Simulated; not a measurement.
# PdPtF6, PBE with spin-orbit coupling: a self-consistent calculation at fixed positions

Program: an electronic-structure code (development build), plane waves with its own PAW datasets. The cell is strained, with displaced atoms. It was generated, and needn't be a real material.

## Input

Lengths are in Å, energies in eV and positions fractional. Keys for the starting density, mixing and convergence are left out.

```yaml
crystal:
  lattice:
    - [4.90747, 0.011439, 0.000946]
    - [-2.443829, 4.043806, 0.078267]
    - [-0.005708, -2.61356, 4.669746]
  atoms:
    - { symbol: Pd, position: [0.014654, 0.990265, 0.014983], spin: 1, spin_axis: [-0.00107, -0.48839, 0.87262] }
    - { symbol: Pt, position: [0.522487, 0.010373, 0.502412] }
    - { symbol: F, position: [0.295619, 0.210343, 0.722632] }
    - { symbol: F, position: [0.582751, 0.869806, 0.73047] }
    - { symbol: F, position: [0.865184, 0.45851, 0.741516] }
    - { symbol: F, position: [0.766646, 0.883895, 0.284687] }
    - { symbol: F, position: [0.388756, 0.096008, 0.236201] }
    - { symbol: F, position: [0.114341, 0.531047, 0.286893] }
kpoints:
  mp_grid: { grid: [5, 5, 4], shift: [0.5, 0.5, 0.5] }
magnetization:
  noncollinear: true
  spin_orbit: true
scf:
  occupations: { method: methfessel_paxton, width: 0.0498 }
hamiltonian:
  pseudopotentials: { kind: paw_fr }
  xc: pbe
basis:
  ecutwfc: 420
```

## Result

- Free energy: -24372.6530 eV per cell, -3046.5816 eV per atom (its zero depends on the PAW datasets)
- Energy extrapolated to zero smearing: -24372.6530 eV per cell
- Valence electrons: 78
- k-points at the start of the run: 100
- Spin: spinor wavefunctions
- Total spin moment of the cell: about (-1.4, -0.6, 1.2) μB

Electrons near each atom are the smooth valence density's integral over a sphere (radii in Å: Pd 1.40, Pt 1.40, F 0.96). The spheres may overlap, only waves up to 11 Å⁻¹ are summed, and the values aren't ionic charges. The spin moments are the program's own, under a smooth weight round each atom that overlaps its neighbours', so an atom can show some of a neighbour's spin and they needn't add up to the total.

| Atom | Electrons | Spin moment (x, y, z), μB |
|---|---|---|
| Pd 1 | 17.41 | -0.88, -0.38, 0.79 |
| Pt 2 | 19.06 | -0.12, -0.02, 0.09 |
| F 3 | 6.72 | -0.08, -0.03, 0.07 |
| F 4 | 6.94 | -0.08, -0.03, 0.06 |
| F 5 | 6.90 | -0.09, -0.04, 0.09 |
| F 6 | 6.86 | -0.11, -0.04, 0.10 |
| F 7 | 6.89 | -0.13, -0.05, 0.11 |
| F 8 | 6.75 | -0.10, -0.04, 0.09 |

Long-wave Fourier components of the smooth valence density, as the integral over the cell of the density times exp(-iG·r), in electrons:

| h k l | d, Å | Re | Im |
|---|---|---|---|
| 0 0 1 | 4.720 | -3.95 | -0.97 |
| 1 0 0 | 4.053 | -1.63 | 0.40 |
| 1 -1 0 | 4.037 | -3.03 | -0.40 |
| 0 1 -1 | 3.853 | -3.61 | 5.63 |
| 1 0 -1 | 3.585 | 27.6 | 1.43 |
| 1 -1 1 | 3.574 | 25.8 | -5.24 |
| 0 1 0 | 3.572 | 28.1 | -1.22 |
| 1 0 1 | 2.735 | 16.2 | -6.59 |
| 1 -1 -1 | 2.729 | 18.6 | -3.90 |
| 0 1 -2 | 2.616 | 19.7 | 5.46 |
| 2 -1 0 | 2.454 | 5.93 | -4.03 |
| 1 1 -1 | 2.369 | 7.48 | -1.31 |
| 0 1 1 | 2.362 | 4.87 | -3.31 |
| 0 0 2 | 2.360 | -9.05 | -1.95 |

This state isn't known to be the ground state.
